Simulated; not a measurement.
# GeTe, PBE: a self-consistent calculation at fixed positions

Program: an electronic-structure code (development build), plane waves with its own PAW datasets. The cell is strained, with displaced atoms. It was generated, and needn't be a real material.

## Input

Lengths are in Å, energies in eV and positions fractional. Keys for the starting density, mixing and convergence are left out.

```yaml
crystal:
  lattice:
    - [-0.043998, 3.031037, 3.045433]
    - [3.046552, -0.016559, 3.017994]
    - [3.037664, 2.994709, -0.007671]
  atoms:
    - { symbol: Ge, position: [0.027113, 0.969867, 0.970292] }
    - { symbol: Te, position: [0.564253, 0.415217, 0.505576] }
kpoints:
  mp_grid: { grid: [5, 5, 5], shift: [0.0, 0.5, 0.0] }
magnetization:
  spin_polarized: false
scf:
  occupations: { method: gaussian, width: 0.1729 }
  lower_state_search: "off"
hamiltonian:
  pseudopotentials: { kind: paw }
  xc: pbe
basis:
  ecutwfc: 420
```

## Result

- Free energy: -11275.1071 eV per cell, -5637.5536 eV per atom (its zero depends on the PAW datasets)
- Energy extrapolated to zero smearing: -11275.1071 eV per cell
- Valence electrons: 30
- k-points at the start of the run: 63
- Spin: not polarised

Electrons near each atom are the smooth valence density's integral over a sphere (radii in Å: Ge 1.40, Te 1.40). The spheres may overlap, only waves up to 11 Å⁻¹ are summed, and the values aren't ionic charges.

| Atom | Electrons |
|---|---|
| Ge 1 | 12.53 |
| Te 2 | 14.06 |

Long-wave Fourier components of the smooth valence density, as the integral over the cell of the density times exp(-iG·r), in electrons:

| h k l | d, Å | Re | Im |
|---|---|---|---|
| 1 0 0 | 3.552 | 0.46 | 2.43 |
| 0 1 0 | 3.509 | 1.06 | -3.44 |
| 0 0 1 | 3.496 | -0.38 | 2.29 |
| 1 1 1 | 3.484 | -0.37 | 1.12 |
| 0 1 1 | 3.064 | 17.4 | 8.12 |
| 1 1 0 | 3.035 | 19.0 | 1.40 |
| 1 0 1 | 3.021 | 18.1 | -3.88 |
| 1 -1 0 | 2.170 | 11.2 | -8.08 |
| 1 0 -1 | 2.169 | 13.5 | -5.11 |
| 2 1 1 | 2.148 | 13.9 | -1.74 |
| 1 2 1 | 2.144 | 12.4 | 6.80 |
| 0 1 -1 | 2.134 | 13.1 | 3.53 |
| 1 1 2 | 2.133 | 13.6 | 3.30 |
| 1 -1 -1 | 1.859 | 2.55 | 0.65 |

This state isn't known to be the ground state.
